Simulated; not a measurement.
# Cs2InAgCl6, PBE: a self-consistent calculation at fixed positions

Program: an electronic-structure code (development build), plane waves with its own PAW datasets. The cell matches entry 1546186 of the Crystallography Open Database, at 0.991 times its volume per atom.

## Input

Lengths are in Å, energies in eV and positions fractional. Keys for the starting density, mixing and convergence are left out.

```yaml
crystal:
  lattice:
    - [0.0, 5.218375, 5.218375]
    - [5.218375, 0.0, 5.218375]
    - [5.218375, 5.218375, 0.0]
  atoms:
    - { symbol: Cs, position: [0.25, 0.25, 0.25] }
    - { symbol: Cs, position: [0.75, 0.75, 0.75] }
    - { symbol: In, position: [0.0, 0.0, 0.0] }
    - { symbol: Ag, position: [0.5, 0.5, 0.5] }
    - { symbol: Cl, position: [0.76021, 0.23979, 0.23979] }
    - { symbol: Cl, position: [0.23979, 0.76021, 0.23979] }
    - { symbol: Cl, position: [0.23979, 0.76021, 0.76021] }
    - { symbol: Cl, position: [0.76021, 0.23979, 0.76021] }
    - { symbol: Cl, position: [0.23979, 0.23979, 0.76021] }
    - { symbol: Cl, position: [0.76021, 0.76021, 0.23979] }
kpoints:
  mp_grid: { grid: [3, 3, 3], shift: [0.0, 0.0, 0.0] }
magnetization:
  spin_polarized: false
scf:
  occupations: { method: fermi_dirac }
  lower_state_search: "off"
hamiltonian:
  pseudopotentials: { kind: paw }
  xc: pbe
basis:
  ecutwfc: 420
```

## Result

- Free energy: -31020.7033 eV per cell, -3102.0703 eV per atom (its zero depends on the PAW datasets)
- Energy extrapolated to zero smearing: -31020.7029 eV per cell
- Valence electrons: 92
- k-points at the start of the run: 4
- Spin: not polarised

Electrons near each atom are the smooth valence density's integral over a sphere (radii in Å: Cs 1.40, In 1.40, Ag 1.40, Cl 1.28). The spheres may overlap, only waves up to 11 Å⁻¹ are summed, and the values aren't ionic charges.

| Atom | Electrons |
|---|---|
| Cs 1 | 6.69 |
| Cs 2 | 6.69 |
| In 3 | 11.45 |
| Ag 4 | 17.87 |
| Cl 5 | 6.24 |
| Cl 6 | 6.24 |
| Cl 7 | 6.24 |
| Cl 8 | 6.24 |
| Cl 9 | 6.24 |
| Cl 10 | 6.24 |

Long-wave Fourier components of the smooth valence density, as its integral over the cell times exp(-iG·r), in electrons:

| h k l | d, Å | Re | Im |
|---|---|---|---|
| 0 0 1 | 6.026 | -3.70 | 0.00 |
| 0 1 0 | 6.026 | -3.70 | 0.00 |
| 1 0 0 | 6.026 | -3.70 | 0.00 |
| 1 1 1 | 6.026 | -3.70 | 0.00 |
| 0 1 1 | 5.218 | 26.0 | 0.00 |
| 1 0 1 | 5.218 | 26.0 | 0.00 |
| 1 1 0 | 5.218 | 26.0 | 0.00 |
| 1 2 1 | 3.690 | 22.5 | 0.00 |
| 2 1 1 | 3.690 | 22.5 | 0.00 |
| 0 1 -1 | 3.690 | 22.5 | 0.00 |
| 1 0 -1 | 3.690 | 22.5 | 0.00 |
| 1 1 2 | 3.690 | 22.5 | 0.00 |
| 1 -1 0 | 3.690 | 22.5 | 0.00 |
| 1 1 -1 | 3.147 | -5.80 | 0.00 |

This state isn't known to be the ground state.
